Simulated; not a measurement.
# Bi4I4S4, r2SCAN: a self-consistent calculation at fixed positions

Program: an electronic-structure code (development build), plane waves with its own PAW datasets. The cell is a slab in vacuum. It was generated, and needn't be a real material.

## Input

Lengths are in Å, energies in eV and positions fractional. Keys for the starting density, mixing and convergence are left out.

```yaml
crystal:
  lattice:
    - [10.07493, 0.0, 0.0]
    - [0.017008, -9.413257, 0.0]
    - [0.0, 0.0, 15.676637]
  atoms:
    - { symbol: Bi, position: [0.120151, 0.994534, 0.166837] }
    - { symbol: Bi, position: [0.897268, 0.688801, 0.203567] }
    - { symbol: Bi, position: [0.346626, 0.602313, 0.060428] }
    - { symbol: Bi, position: [0.614407, 0.300043, 0.098582] }
    - { symbol: I, position: [0.853181, 0.472183, 0.007481] }
    - { symbol: I, position: [0.178218, 0.395978, 0.135691] }
    - { symbol: I, position: [0.683181, 0.848929, 0.134875] }
    - { symbol: I, position: [0.342127, 0.025543, 0.026614] }
    - { symbol: S, position: [0.010326, 0.780993, 0.084472] }
    - { symbol: S, position: [0.996196, 0.116782, 0.042773] }
    - { symbol: S, position: [0.453394, 0.13579, 0.199679] }
    - { symbol: S, position: [0.526326, 0.53186, 0.166734] }
kpoints:
  mp_grid: { grid: [2, 2, 1], shift: [0.0, 0.5, 0.0] }
magnetization:
  spin_polarized: false
scf:
  occupations: { method: fermi_dirac }
  lower_state_search: "off"
hamiltonian:
  pseudopotentials: { kind: paw }
  xc: r2scan
basis:
  ecutwfc: 500
```

## Result

- Free energy: -83375.8219 eV per cell, -6947.9852 eV per atom (its zero depends on the PAW datasets)
- Energy extrapolated to zero smearing: -83375.6435 eV per cell
- Valence electrons: 152
- k-points at the start of the run: 2
- Spin: not polarised

Electrons near each atom are the smooth valence density's integral over a sphere (radii in Å: Bi 1.40, I 1.40, S 1.32). The spheres may overlap, only waves up to 11 Å⁻¹ are summed, and the values aren't ionic charges.

| Atom | Electrons |
|---|---|
| Bi 1 | 12.65 |
| Bi 2 | 12.78 |
| Bi 3 | 12.66 |
| Bi 4 | 12.60 |
| I 5 | 15.03 |
| I 6 | 15.05 |
| I 7 | 15.04 |
| I 8 | 14.99 |
| S 9 | 5.29 |
| S 10 | 5.02 |
| S 11 | 4.99 |
| S 12 | 5.23 |

Long-wave Fourier components of the smooth valence density, as its integral over the cell times exp(-iG·r), in electrons:

| h k l | d, Å | Re | Im |
|---|---|---|---|
| 0 0 1 | 15.677 | 107 | -83.9 |
| 1 0 0 | 10.075 | 4.41 | -4.67 |
| 0 1 0 | 9.413 | -6.61 | 4.82 |
| 1 0 1 | 8.476 | -1.85 | -9.40 |
| 1 0 -1 | 8.476 | 1.34 | -1.95 |
| 0 1 1 | 8.070 | 1.23 | -1.91 |
| 0 1 -1 | 8.070 | -15.6 | -1.72 |
| 0 0 2 | 7.838 | 22.7 | -93.2 |
| 1 1 0 | 6.884 | -18.2 | -3.57 |
| 1 -1 0 | 6.872 | 7.85 | -22.7 |
| 1 1 1 | 6.303 | 3.80 | 2.55 |
| 1 1 -1 | 6.303 | -19.7 | -23.1 |
| 1 -1 1 | 6.294 | -12.0 | -31.1 |
| 1 -1 -1 | 6.294 | 6.15 | 4.35 |

This state isn't known to be the ground state.
